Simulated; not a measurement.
# Pt4Bi8, PBE: a self-consistent calculation at fixed positions

Program: an electronic-structure code (development build), plane waves with its own PAW datasets. The cell matches entry 9012882 of the Crystallography Open Database, at 1.046 times its volume per atom.

## Input

Lengths are in Å, energies in eV and positions fractional. Keys for the starting density, mixing and convergence are left out.

```yaml
crystal:
  lattice:
    - [6.783867, 0.0, 0.0]
    - [0.0, 6.783867, 0.0]
    - [0.0, 0.0, 6.783867]
  atoms:
    - { symbol: Pt, position: [0.0, 0.0, 0.0] }
    - { symbol: Pt, position: [0.5, 0.0, 0.5] }
    - { symbol: Pt, position: [0.5, 0.5, 0.0] }
    - { symbol: Pt, position: [0.0, 0.5, 0.5] }
    - { symbol: Bi, position: [0.38, 0.38, 0.38] }
    - { symbol: Bi, position: [0.12, 0.62, 0.88] }
    - { symbol: Bi, position: [0.88, 0.12, 0.62] }
    - { symbol: Bi, position: [0.62, 0.88, 0.12] }
    - { symbol: Bi, position: [0.62, 0.62, 0.62] }
    - { symbol: Bi, position: [0.88, 0.38, 0.12] }
    - { symbol: Bi, position: [0.12, 0.88, 0.38] }
    - { symbol: Bi, position: [0.38, 0.12, 0.88] }
kpoints:
  mp_grid: { grid: [3, 3, 3], shift: [0.0, 0.0, 0.0] }
magnetization:
  spin_polarized: false
scf:
  occupations: { method: fermi_dirac }
  lower_state_search: "off"
hamiltonian:
  pseudopotentials: { kind: paw }
  xc: pbe
basis:
  ecutwfc: 420
```

## Result

- Free energy: -149266.5961 eV per cell, -12438.8830 eV per atom (its zero depends on the PAW datasets)
- Energy extrapolated to zero smearing: -149266.5256 eV per cell
- Valence electrons: 192
- k-points at the start of the run: 4
- Spin: not polarised

Electrons near each atom are the smooth valence density's integral over a sphere (radii in Å: Pt 1.40, Bi 1.40). The spheres may overlap, only waves up to 11 Å⁻¹ are summed, and the values aren't ionic charges.

| Atom | Electrons |
|---|---|
| Pt 1 | 16.98 |
| Pt 2 | 16.98 |
| Pt 3 | 16.98 |
| Pt 4 | 16.98 |
| Bi 5 | 12.89 |
| Bi 6 | 12.89 |
| Bi 7 | 12.89 |
| Bi 8 | 12.89 |
| Bi 9 | 12.89 |
| Bi 10 | 12.89 |
| Bi 11 | 12.89 |
| Bi 12 | 12.89 |

Long-wave Fourier components of the smooth valence density, as its integral over the cell times exp(-iG·r), in electrons:

| h k l | d, Å | Re | Im |
|---|---|---|---|
| 1 1 1 | 3.917 | 22.1 | 0.00 |
| 1 1 -1 | 3.917 | 22.1 | 0.00 |
| 1 -1 1 | 3.917 | 22.1 | 0.00 |
| 1 -1 -1 | 3.917 | 22.1 | 0.00 |
| 0 0 2 | 3.392 | 52.8 | 0.00 |
| 0 2 0 | 3.392 | 52.8 | 0.00 |
| 2 0 0 | 3.392 | 52.8 | 0.00 |
| 0 2 1 | 3.034 | 43.5 | 0.00 |
| 0 2 -1 | 3.034 | -43.5 | 0.00 |
| 1 0 2 | 3.034 | 43.5 | 0.00 |
| 1 0 -2 | 3.034 | -43.5 | 0.00 |
| 2 1 0 | 3.034 | 43.5 | 0.00 |
| 2 -1 0 | 3.034 | -43.5 | 0.00 |
| 1 1 2 | 2.769 | -28.6 | 0.00 |

This state isn't known to be the ground state.
